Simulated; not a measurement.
# SbAgCs2Cl6, r2SCAN: a self-consistent calculation at fixed positions

Program: an electronic-structure code (development build), plane waves with its own PAW datasets. The cell is a known structure type with other elements put in, at an estimated volume. It was generated, and needn't be a real material.

## Input

Lengths are in Å, energies in eV and positions fractional. Keys for the starting density, mixing and convergence are left out.

```yaml
crystal:
  lattice:
    - [0.0, 5.361035, 5.361035]
    - [5.361035, 0.0, 5.361035]
    - [5.361035, 5.361035, 0.0]
  atoms:
    - { symbol: Sb, position: [0.0, 0.0, 0.0] }
    - { symbol: Ag, position: [0.5, 0.5, 0.5] }
    - { symbol: Cs, position: [0.75, 0.75, 0.75] }
    - { symbol: Cs, position: [0.25, 0.25, 0.25] }
    - { symbol: Cl, position: [0.7522, 0.7522, 0.2478] }
    - { symbol: Cl, position: [0.2478, 0.2478, 0.7522] }
    - { symbol: Cl, position: [0.2478, 0.7522, 0.7522] }
    - { symbol: Cl, position: [0.7522, 0.2478, 0.2478] }
    - { symbol: Cl, position: [0.7522, 0.2478, 0.7522] }
    - { symbol: Cl, position: [0.2478, 0.7522, 0.2478] }
kpoints:
  mp_grid: { grid: [3, 3, 3], shift: [0.0, 0.0, 0.0] }
magnetization:
  spin_polarized: false
scf:
  occupations: { method: fermi_dirac, width: 0.0839 }
  lower_state_search: "off"
hamiltonian:
  pseudopotentials: { kind: paw }
  xc: r2scan
basis:
  ecutwfc: 500
```

## Result

- Free energy: -31991.2657 eV per cell, -3199.1266 eV per atom (its zero depends on the PAW datasets)
- Energy extrapolated to zero smearing: -31991.2657 eV per cell
- Valence electrons: 94
- k-points at the start of the run: 4
- Spin: not polarised

Electrons near each atom are the smooth valence density's integral over a sphere (radii in Å: Sb 1.40, Ag 1.40, Cs 1.40, Cl 1.28). The spheres may overlap, only waves up to 11 Å⁻¹ are summed, and the values aren't ionic charges.

| Atom | Electrons |
|---|---|
| Sb 1 | 12.77 |
| Ag 2 | 17.88 |
| Cs 3 | 6.67 |
| Cs 4 | 6.67 |
| Cl 5 | 6.22 |
| Cl 6 | 6.22 |
| Cl 7 | 6.22 |
| Cl 8 | 6.22 |
| Cl 9 | 6.22 |
| Cl 10 | 6.22 |

Long-wave Fourier components of the smooth valence density, as its integral over the cell times exp(-iG·r), in electrons:

| h k l | d, Å | Re | Im |
|---|---|---|---|
| 0 0 1 | 6.190 | -3.84 | 0.00 |
| 0 1 0 | 6.190 | -3.84 | 0.00 |
| 1 0 0 | 6.190 | -3.84 | 0.00 |
| 1 1 1 | 6.190 | -3.84 | 0.00 |
| 0 1 1 | 5.361 | 27.8 | 0.00 |
| 1 0 1 | 5.361 | 27.8 | 0.00 |
| 1 1 0 | 5.361 | 27.8 | 0.00 |
| 1 2 1 | 3.791 | 24.2 | 0.00 |
| 2 1 1 | 3.791 | 24.2 | 0.00 |
| 0 1 -1 | 3.791 | 24.2 | 0.00 |
| 1 0 -1 | 3.791 | 24.2 | 0.00 |
| 1 1 2 | 3.791 | 24.2 | 0.00 |
| 1 -1 0 | 3.791 | 24.2 | 0.00 |
| 0 1 2 | 3.233 | -4.17 | 0.00 |

This state isn't known to be the ground state.
